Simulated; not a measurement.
# MoS2, r2SCAN: a self-consistent calculation at fixed positions

Program: an electronic-structure code (development build), plane waves with its own PAW datasets. The cell is a known structure type with other elements put in, then strained and with its atoms displaced. It was generated, and needn't be a real material.

## Input

Lengths are in Å, energies in eV and positions fractional. Keys for the starting density, mixing and convergence are left out.

```yaml
crystal:
  lattice:
    - [3.484992, 0.009563, -0.009559]
    - [-1.734215, 3.001122, 0.003099]
    - [-0.016221, -0.003293, 5.897085]
  atoms:
    - { symbol: Mo, position: [0.984398, 0.024926, 0.031957] }
    - { symbol: S, position: [0.291109, 0.668171, 0.223973] }
    - { symbol: S, position: [0.697933, 0.361519, 0.751147] }
kpoints:
  mp_grid: { grid: [6, 6, 3], shift: [0.0, 0.0, 0.0] }
magnetization:
  spin_polarized: false
scf:
  occupations: { method: tetrahedron }
  lower_state_search: "off"
hamiltonian:
  pseudopotentials: { kind: paw }
  xc: r2scan
basis:
  ecutwfc: 500
```

## Result

- Free energy: -6780.3412 eV per cell, -2260.1137 eV per atom (its zero depends on the PAW datasets)
- Valence electrons: 26
- k-points at the start of the run: 56
- Spin: not polarised

Electrons near each atom are the smooth valence density's integral over a sphere (radii in Å: Mo 1.40, S 1.32). The spheres may overlap, only waves up to 11 Å⁻¹ are summed, and the values aren't ionic charges.

| Atom | Electrons |
|---|---|
| Mo 1 | 12.77 |
| S 2 | 5.69 |
| S 3 | 5.23 |

Long-wave Fourier components of the smooth valence density, as its integral over the cell times exp(-iG·r), in electrons:

| h k l | d, Å | Re | Im |
|---|---|---|---|
| 0 0 1 | 5.897 | 12.2 | -2.24 |
| 1 0 0 | 3.022 | 6.18 | 0.68 |
| 1 -1 0 | 3.008 | 4.21 | 1.56 |
| 0 1 0 | 3.006 | 4.63 | -0.91 |
| 0 0 2 | 2.949 | 2.01 | -3.71 |
| 1 0 -1 | 2.695 | 10.4 | 1.82 |
| 1 -1 -1 | 2.684 | 2.52 | 2.84 |
| 1 0 1 | 2.684 | 2.62 | -1.20 |
| 0 1 -1 | 2.679 | 3.12 | 0.93 |
| 0 1 1 | 2.677 | 9.44 | -2.38 |
| 1 -1 1 | 2.675 | 9.60 | 1.01 |
| 1 0 -2 | 2.116 | 5.20 | 2.22 |
| 1 -1 -2 | 2.110 | 4.64 | 2.84 |
| 0 1 -2 | 2.106 | 5.33 | 0.91 |

This state isn't known to be the ground state.
